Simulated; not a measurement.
# TaSe2Pb, r2SCANh: a self-consistent calculation at fixed positions

Program: an electronic-structure code (development build), plane waves with its own PAW datasets. The cell is strained, with displaced atoms. It was generated, and needn't be a real material.

## Input

Lengths are in Å, energies in eV and positions fractional. Keys for the starting density, mixing and convergence are left out.

```yaml
crystal:
  lattice:
    - [3.491301, 0.002304, 0.021232]
    - [-1.743655, 3.103201, -0.019011]
    - [0.05771, -0.026348, 9.226862]
  atoms:
    - { symbol: Ta, position: [0.339771, 0.674424, 0.507764] }
    - { symbol: Se, position: [0.040027, 0.062075, 0.283229] }
    - { symbol: Se, position: [0.998075, 0.007845, 0.710326] }
    - { symbol: Pb, position: [0.00028, 0.956051, 0.012907] }
kpoints:
  mp_grid: { grid: [5, 4, 1], shift: [0, 0, 0] }
magnetization:
  spin_polarized: false
scf:
  occupations: { method: fermi_dirac }
hamiltonian:
  pseudopotentials: { kind: paw }
  xc: r2scanh
basis:
  ecutwfc: 500
```

## Result

The hybrid ran on the mesh above. Its free energy and density were then corrected to a 6×6×2 mesh, by adding the change that an r2SCAN run showed between the two meshes.

- Free energy: -32819.0762 eV per cell, -8204.7690 eV per atom (its zero depends on the PAW datasets)
- Valence electrons: 59
- k-points at the start of the run: 11
- Spin: not polarised

Electrons near each atom are the smooth valence density's integral over a sphere (radii in Å: Ta 1.40, Se 1.40, Pb 1.40). The spheres may overlap, only waves up to 11 Å⁻¹ are summed, and the values aren't ionic charges.

| Atom | Electrons |
|---|---|
| Ta 1 | 10.70 |
| Se 2 | 15.11 |
| Se 3 | 15.09 |
| Pb 4 | 12.03 |

Long-wave Fourier components of the smooth valence density, as the integral over the cell of the density times exp(-iG·r), in electrons:

| h k l | d, Å | Re | Im |
|---|---|---|---|
| 0 0 1 | 9.226 | -5.99 | -0.61 |
| 0 0 2 | 4.613 | -4.50 | -3.56 |
| 0 1 0 | 3.104 | 25.7 | 3.24 |
| 0 0 3 | 3.075 | 15.0 | 0.07 |
| 1 0 0 | 3.045 | 25.7 | -8.09 |
| 1 -1 0 | 3.041 | 25.7 | 5.70 |
| 0 1 -1 | 2.947 | 8.83 | -2.54 |
| 0 1 1 | 2.937 | 1.56 | -2.58 |
| 1 -1 1 | 2.900 | 5.61 | -8.41 |
| 1 0 1 | 2.898 | 3.26 | 5.13 |
| 1 0 -1 | 2.885 | 8.10 | 6.12 |
| 1 -1 -1 | 2.877 | 4.80 | -6.89 |
| 0 1 -2 | 2.582 | -15.3 | 11.9 |
| 0 1 2 | 2.569 | -11.2 | 8.32 |

This state isn't known to be the ground state.
